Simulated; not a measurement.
# P4La4, PBE: a self-consistent calculation at fixed positions

Program: an electronic-structure code (development build), plane waves with its own PAW datasets. The cell is strained, with displaced atoms. It was generated, and needn't be a real material.

## Input

Lengths are in Å, energies in eV and positions fractional. Keys for the starting density, mixing and convergence are left out.

```yaml
crystal:
  lattice:
    - [-3.082369, 5.89662, 3.177948]
    - [3.107182, -2.752063, 5.988217]
    - [3.083915, 2.905026, 0.088115]
  atoms:
    - { symbol: P, position: [0.261855, 0.36508, 0.875224] }
    - { symbol: P, position: [0.247168, 0.87898, 0.378218] }
    - { symbol: P, position: [0.747416, 0.12218, 0.645764] }
    - { symbol: P, position: [0.756286, 0.621764, 0.134104] }
    - { symbol: La, position: [0.006569, 0.995144, 0.008693] }
    - { symbol: La, position: [0.992032, 0.474438, 0.459807] }
    - { symbol: La, position: [0.513786, 0.736351, 0.762512] }
    - { symbol: La, position: [0.481789, 0.23429, 0.265305] }
kpoints:
  mp_grid: { grid: [3, 3, 5], shift: [0.0, 0.0, 0.0] }
magnetization:
  spin_polarized: false
scf:
  occupations: { method: gaussian, width: 0.0201 }
  lower_state_search: "off"
hamiltonian:
  pseudopotentials: { kind: paw }
  xc: pbe
basis:
  ecutwfc: 420
```

## Result

- Free energy: -28035.1577 eV per cell, -3504.3947 eV per atom (its zero depends on the PAW datasets)
- Energy extrapolated to zero smearing: -28035.1577 eV per cell
- Valence electrons: 64
- k-points at the start of the run: 23
- Spin: not polarised

Electrons near each atom are the smooth valence density's integral over a sphere (radii in Å: P 1.39, La 1.40). The spheres may overlap, only waves up to 11 Å⁻¹ are summed, and the values aren't ionic charges.

| Atom | Electrons |
|---|---|
| P 1 | 4.59 |
| P 2 | 4.54 |
| P 3 | 4.54 |
| P 4 | 4.59 |
| La 5 | 8.21 |
| La 6 | 8.21 |
| La 7 | 8.19 |
| La 8 | 8.23 |

Long-wave Fourier components of the smooth valence density, as its integral over the cell times exp(-iG·r), in electrons:

| h k l | d, Å | Re | Im |
|---|---|---|---|
| 0 1 0 | 7.188 | 0.52 | -1.43 |
| 1 0 0 | 7.055 | -0.07 | -0.16 |
| 1 -1 0 | 5.457 | 1.79 | -0.53 |
| 1 1 0 | 4.698 | -1.45 | -1.53 |
| 0 0 1 | 4.077 | 0.21 | -1.68 |
| 1 0 1 | 4.020 | -1.06 | -2.40 |
| 0 1 1 | 3.717 | 0.01 | 2.01 |
| 0 2 0 | 3.594 | -0.09 | 0.03 |
| 1 1 1 | 3.537 | 9.73 | 2.75 |
| 2 0 0 | 3.527 | 10.1 | 0.79 |
| 1 -1 1 | 3.482 | -0.26 | 1.74 |
| 1 -2 0 | 3.414 | 9.68 | -2.95 |
| 0 1 -1 | 3.397 | 9.80 | 1.03 |
| 2 -1 0 | 3.371 | -2.19 | -0.75 |

This state isn't known to be the ground state.
